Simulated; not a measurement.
# Mn2Cl4, a composed functional: a self-consistent calculation at fixed positions

Program: an electronic-structure code (development build), plane waves with its own PAW datasets. The cell is strained, with displaced atoms. It was generated, and needn't be a real material.

## Input

Lengths are in Å, energies in eV and positions fractional. Keys for the starting density, mixing and convergence are left out.

```yaml
crystal:
  lattice:
    - [5.355904, 3.155928, 0.044342]
    - [-1.7605, 3.112971, 0.072415]
    - [1.763126, 1.17128, 6.05267]
  atoms:
    - { symbol: Mn, position: [0.990523, 0.010394, 0.01538] }
    - { symbol: Mn, position: [0.51103, 0.535995, 0.9942] }
    - { symbol: Cl, position: [0.245719, 0.518683, 0.76377] }
    - { symbol: Cl, position: [0.734418, 0.98801, 0.764806] }
    - { symbol: Cl, position: [0.249883, 0.975257, 0.255628] }
    - { symbol: Cl, position: [0.743221, 0.482238, 0.251039] }
kpoints:
  mp_grid: { grid: [3, 5, 3], shift: [0.5, 0.0, 0.0] }
magnetization:
  spin_polarized: false
scf:
  occupations: { method: gaussian, width: 0.2652 }
  lower_state_search: "off"
hamiltonian:
  pseudopotentials: { kind: paw }
  xc: { exchange: r2scan, correlation: pbesol }
basis:
  ecutwfc: 500
```

## Result

- Free energy: -12164.8355 eV per cell, -2027.4726 eV per atom (its zero depends on the PAW datasets)
- Energy extrapolated to zero smearing: -12164.6203 eV per cell
- Valence electrons: 58
- k-points at the start of the run: 23
- Spin: not polarised

Electrons near each atom are the smooth valence density's integral over a sphere (radii in Å: Mn 1.40, Cl 1.28). The spheres may overlap, only waves up to 11 Å⁻¹ are summed, and the values aren't ionic charges.

| Atom | Electrons |
|---|---|
| Mn 1 | 13.96 |
| Mn 2 | 14.09 |
| Cl 3 | 6.22 |
| Cl 4 | 6.27 |
| Cl 5 | 6.21 |
| Cl 6 | 6.23 |

Long-wave Fourier components of the smooth valence density, as the integral over the cell of the density times exp(-iG·r), in electrons:

| h k l | d, Å | Re | Im |
|---|---|---|---|
| 0 0 1 | 6.034 | 27.4 | -0.86 |
| 1 0 0 | 5.854 | -0.65 | 1.63 |
| 1 0 1 | 5.156 | -0.02 | -0.02 |
| 1 0 -1 | 3.635 | -0.13 | 3.30 |
| 0 1 0 | 3.574 | 0.26 | 2.85 |
| 1 0 2 | 3.147 | 0.49 | -1.48 |
| 0 1 1 | 3.129 | -0.58 | 0.39 |
| 2 0 1 | 3.070 | 21.0 | -0.83 |
| 1 1 0 | 3.055 | 21.2 | -3.11 |
| 1 -1 0 | 3.045 | 19.2 | 2.96 |
| 0 1 -1 | 3.024 | 0.81 | 3.07 |
| 0 0 2 | 3.017 | 6.63 | 0.32 |
| 1 1 1 | 2.989 | 6.47 | -4.37 |
| 2 0 0 | 2.927 | 6.83 | -1.35 |

This state isn't known to be the ground state. Spin polarisation was switched off, and a magnetic state may lie much lower.
